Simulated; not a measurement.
# PdZn, PBE0: a self-consistent calculation at fixed positions

Program: an electronic-structure code (development build), plane waves with its own PAW datasets. The cell is a known structure type with other elements put in, then strained and with its atoms displaced. It was generated, and needn't be a real material.

## Input

Lengths are in Å, energies in eV and positions fractional. Keys for the starting density, mixing and convergence are left out.

```yaml
crystal:
  lattice:
    - [2.803586, 0.004109, 0.00288]
    - [0.004109, 2.769571, 0.028678]
    - [0.00353, 0.035147, 3.474447]
  atoms:
    - { symbol: Pd, position: [0.000578, 0.993564, 0.038706] }
    - { symbol: Zn, position: [0.497972, 0.505948, 0.505822] }
kpoints:
  mp_grid: { grid: [4, 4, 3], shift: [0, 0, 0] }
magnetization:
  spin_polarized: false
scf:
  occupations: { method: fermi_dirac }
hamiltonian:
  pseudopotentials: { kind: paw }
  xc: pbe0
basis:
  ecutwfc: 420
```

## Result

The hybrid ran on the mesh above. Its free energy and density were then corrected to a 6×6×5 mesh, by adding the change that a PBE run showed between the two meshes.

- Free energy: -10294.9498 eV per cell, -5147.4749 eV per atom (its zero depends on the PAW datasets)
- Valence electrons: 30
- k-points at the start of the run: 26
- Spin: not polarised

Electrons near each atom are the smooth valence density's integral over a sphere (radii in Å: Pd 1.40, Zn 1.40). The spheres may overlap, only waves up to 11 Å⁻¹ are summed, and the values aren't ionic charges.

| Atom | Electrons |
|---|---|
| Pd 1 | 17.58 |
| Zn 2 | 11.54 |

Long-wave Fourier components of the smooth valence density, as its integral over the cell times exp(-iG·r), in electrons:

| h k l | d, Å | Re | Im |
|---|---|---|---|
| 0 0 1 | 3.474 | 3.50 | -2.81 |
| 1 0 0 | 2.804 | 2.90 | -0.14 |
| 0 1 0 | 2.769 | 2.84 | 0.75 |
| 0 1 1 | 2.187 | 15.0 | -2.20 |
| 1 0 1 | 2.184 | 15.0 | -2.21 |
| 1 0 -1 | 2.180 | 15.0 | 2.32 |
| 0 1 -1 | 2.144 | 14.6 | 2.28 |
| 1 1 0 | 1.973 | 13.6 | 0.11 |
| 1 -1 0 | 1.967 | 13.5 | 0.00 |
| 0 0 2 | 1.737 | 10.8 | -3.13 |
| 1 1 1 | 1.728 | 0.00 | -0.83 |
| 1 -1 -1 | 1.722 | 0.01 | 0.64 |
| 1 1 -1 | 1.704 | -0.17 | 1.49 |
| 1 -1 1 | 1.702 | -0.19 | -1.66 |

This state isn't known to be the ground state.
